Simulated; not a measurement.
# NB, a composed functional: a self-consistent calculation at fixed positions

Program: an electronic-structure code (development build), plane waves with its own PAW datasets. The system is an isolated atom, molecule or cluster in a periodic box.

## Input

Lengths are in Å, energies in eV and positions fractional. Keys for the starting density, mixing and convergence are left out.

```yaml
crystal:
  lattice:
    - [10.138696, 0.0, 0.0]
    - [0.0, 10.138696, 0.0]
    - [0.0, 0.0, 10.138696]
  atoms:
    - { symbol: "N", position: [0.5, 0.5, 0.430544349], spin: 2.0 }
    - { symbol: B, position: [0.5, 0.5, 0.569455651], spin: 2.0 }
kpoints:
  mp_grid: { grid: [1, 1, 1], shift: [0.0, 0.0, 0.0] }
magnetization:
  spin_polarized: true
scf:
  occupations: { method: fermi_dirac, width: 0.0919 }
hamiltonian:
  pseudopotentials: { kind: paw }
  xc: { exchange: { rpbe: 0.21, pbe: 0.79 }, correlation: pbe }
basis:
  ecutwfc: 420
```

## Result

- Free energy: -534.2572 eV per cell, -267.1286 eV per atom (its zero depends on the PAW datasets)
- Energy extrapolated to zero smearing: -534.2454 eV per cell
- Valence electrons: 8
- k-points at the start of the run: 1 (the crystal's symmetry wasn't imposed)
- Spin: collinear
- Total spin moment of the cell: about 2.0 μB

Electrons near each atom are the smooth valence density's integral over a sphere (radii in Å: N 1.02, B 1.15). The spheres may overlap, only waves up to 11 Å⁻¹ are summed, and the values aren't ionic charges. The spin moments are the program's own, from other spheres that don't overlap.

| Atom | Electrons | Spin moment, μB |
|---|---|---|
| N 1 | 4.60 | 0.44 |
| B 2 | 2.82 | 0.22 |

Long-wave Fourier components of the smooth valence density, as its integral over the cell times exp(-iG·r), in electrons:

| h k l | d, Å | Re | Im |
|---|---|---|---|
| 0 0 1 | 10.139 | -6.83 | -1.08 |
| 0 1 0 | 10.139 | -7.60 | 0.00 |
| 1 0 0 | 10.139 | -7.53 | 0.00 |
| 0 1 1 | 7.169 | 6.50 | 1.07 |
| 0 1 -1 | 7.169 | 6.50 | -1.07 |
| 1 0 1 | 7.169 | 6.44 | 1.06 |
| 1 0 -1 | 7.169 | 6.44 | -1.06 |
| 1 1 0 | 7.169 | 7.17 | 0.00 |
| 1 -1 0 | 7.169 | 7.17 | 0.00 |
| 1 1 1 | 5.854 | -6.13 | -1.05 |
| 1 1 -1 | 5.854 | -6.13 | 1.05 |
| 1 -1 1 | 5.854 | -6.13 | -1.05 |
| 1 -1 -1 | 5.854 | -6.13 | 1.05 |
| 0 0 2 | 5.069 | 4.09 | 1.89 |

This state isn't known to be the ground state.
